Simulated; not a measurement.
# Sr2O2, PBE: a self-consistent calculation at fixed positions

Program: an electronic-structure code (development build), plane waves with its own PAW datasets. The cell is strained, with displaced atoms. It was generated, and needn't be a real material.

## Input

Lengths are in Å, energies in eV and positions fractional. Keys for the starting density, mixing and convergence are left out.

```yaml
crystal:
  lattice:
    - [-2.608448, 5.111781, 2.592403]
    - [2.59468, 0.031743, 2.515149]
    - [2.653243, 2.591698, -0.026821]
  atoms:
    - { symbol: Sr, position: [0.985289, 0.948206, 0.04365] }
    - { symbol: Sr, position: [0.471451, 0.486922, 0.070661] }
    - { symbol: O, position: [0.238511, 0.727656, 0.571004] }
    - { symbol: O, position: [0.757491, 0.201553, 0.523118] }
kpoints:
  mp_grid: { grid: [3, 6, 6], shift: [0.5, 0.0, 0.5] }
magnetization:
  spin_polarized: false
scf:
  occupations: { method: fermi_dirac }
  lower_state_search: "off"
hamiltonian:
  pseudopotentials: { kind: paw }
  xc: pbe
basis:
  ecutwfc: 420
```

## Result

- Free energy: -8229.0964 eV per cell, -2057.2741 eV per atom (its zero depends on the PAW datasets)
- Energy extrapolated to zero smearing: -8229.0964 eV per cell
- Valence electrons: 32
- k-points at the start of the run: 54
- Spin: not polarised

Electrons near each atom are the smooth valence density's integral over a sphere (radii in Å: Sr 1.40, O 0.95). The spheres may overlap, only waves up to 11 Å⁻¹ are summed, and the values aren't ionic charges.

| Atom | Electrons |
|---|---|
| Sr 1 | 8.18 |
| Sr 2 | 8.15 |
| O 3 | 5.64 |
| O 4 | 5.62 |

Long-wave Fourier components of the smooth valence density, as its integral over the cell times exp(-iG·r), in electrons:

| h k l | d, Å | Re | Im |
|---|---|---|---|
| 1 0 0 | 5.977 | 0.81 | -0.64 |
| 0 1 1 | 3.148 | -1.89 | 2.16 |
| 1 0 1 | 3.118 | 0.94 | 0.15 |
| 0 1 0 | 3.052 | 0.53 | 1.32 |
| 0 0 1 | 3.018 | 0.03 | -0.64 |
| 2 0 0 | 2.989 | -0.18 | 2.27 |
| 1 1 1 | 2.978 | 0.15 | 0.37 |
| 1 -1 0 | 2.929 | 0.20 | 1.26 |
| 1 -1 -1 | 2.626 | 15.3 | 2.88 |
| 2 0 1 | 2.566 | 15.5 | -2.87 |
| 1 1 0 | 2.547 | 15.0 | 4.37 |
| 1 0 -1 | 2.407 | -1.07 | -1.24 |
| 2 1 1 | 2.353 | 0.75 | 0.74 |
| 2 -1 0 | 2.346 | -1.34 | -1.07 |

This state isn't known to be the ground state.
